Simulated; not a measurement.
# Sr2F2Cd2Ge2, PBE: a self-consistent calculation at fixed positions

Program: an electronic-structure code (development build), plane waves with its own PAW datasets. The cell is a known structure type with other elements put in, then strained and with its atoms displaced. It was generated, and needn't be a real material.

## Input

Lengths are in Å, energies in eV and positions fractional. Keys for the starting density, mixing and convergence are left out.

```yaml
crystal:
  lattice:
    - [4.244068, -0.036102, 0.129816]
    - [-0.036102, 4.110612, -0.046362]
    - [0.290168, -0.103629, 9.417865]
  atoms:
    - { symbol: Sr, position: [0.171137, 0.275371, 0.348307] }
    - { symbol: Sr, position: [0.770599, 0.714498, 0.631415] }
    - { symbol: F, position: [0.233979, 0.723799, 0.496824] }
    - { symbol: F, position: [0.752031, 0.289393, 0.484334] }
    - { symbol: Cd, position: [0.280203, 0.76136, 0.007065] }
    - { symbol: Cd, position: [0.736178, 0.263281, 0.989478] }
    - { symbol: Ge, position: [0.737826, 0.718811, 0.181721] }
    - { symbol: Ge, position: [0.262433, 0.296999, 0.83136] }
kpoints:
  mp_grid: { grid: [4, 5, 2], shift: [0.5, 0.0, 0.5] }
magnetization:
  spin_polarized: false
scf:
  occupations: { method: fermi_dirac }
  lower_state_search: "off"
hamiltonian:
  pseudopotentials: { kind: paw }
  xc: pbe
basis:
  ecutwfc: 420
```

## Result

- Free energy: -33809.5160 eV per cell, -4226.1895 eV per atom (its zero depends on the PAW datasets)
- Energy extrapolated to zero smearing: -33809.4562 eV per cell
- Valence electrons: 102
- k-points at the start of the run: 20
- Spin: not polarised

Electrons near each atom are the smooth valence density's integral over a sphere (radii in Å: Sr 1.40, F 0.96, Cd 1.40, Ge 1.40). The spheres may overlap, only waves up to 11 Å⁻¹ are summed, and the values aren't ionic charges.

| Atom | Electrons |
|---|---|
| Sr 1 | 8.19 |
| Sr 2 | 8.13 |
| F 3 | 6.74 |
| F 4 | 6.77 |
| Cd 5 | 19.00 |
| Cd 6 | 19.01 |
| Ge 7 | 12.97 |
| Ge 8 | 13.04 |

Long-wave Fourier components of the smooth valence density, as its integral over the cell times exp(-iG·r), in electrons:

| h k l | d, Å | Re | Im |
|---|---|---|---|
| 0 0 1 | 9.403 | 25.2 | -1.63 |
| 0 0 2 | 4.702 | 29.1 | 3.04 |
| 1 0 0 | 4.238 | -1.62 | 0.94 |
| 0 1 0 | 4.109 | -10.6 | 0.30 |
| 1 0 1 | 3.955 | 1.81 | -3.36 |
| 0 1 -1 | 3.796 | -9.86 | -0.28 |
| 1 0 -1 | 3.778 | -17.6 | 0.17 |
| 0 1 1 | 3.736 | 12.5 | -2.28 |
| 1 0 2 | 3.248 | 18.3 | 1.45 |
| 0 0 3 | 3.134 | 5.36 | 2.98 |
| 0 1 -2 | 3.128 | -27.9 | 1.29 |
| 0 1 2 | 3.062 | 28.7 | -1.12 |
| 1 0 -2 | 3.056 | -23.4 | -1.80 |
| 1 -1 0 | 2.974 | -10.3 | 0.52 |

This state isn't known to be the ground state.
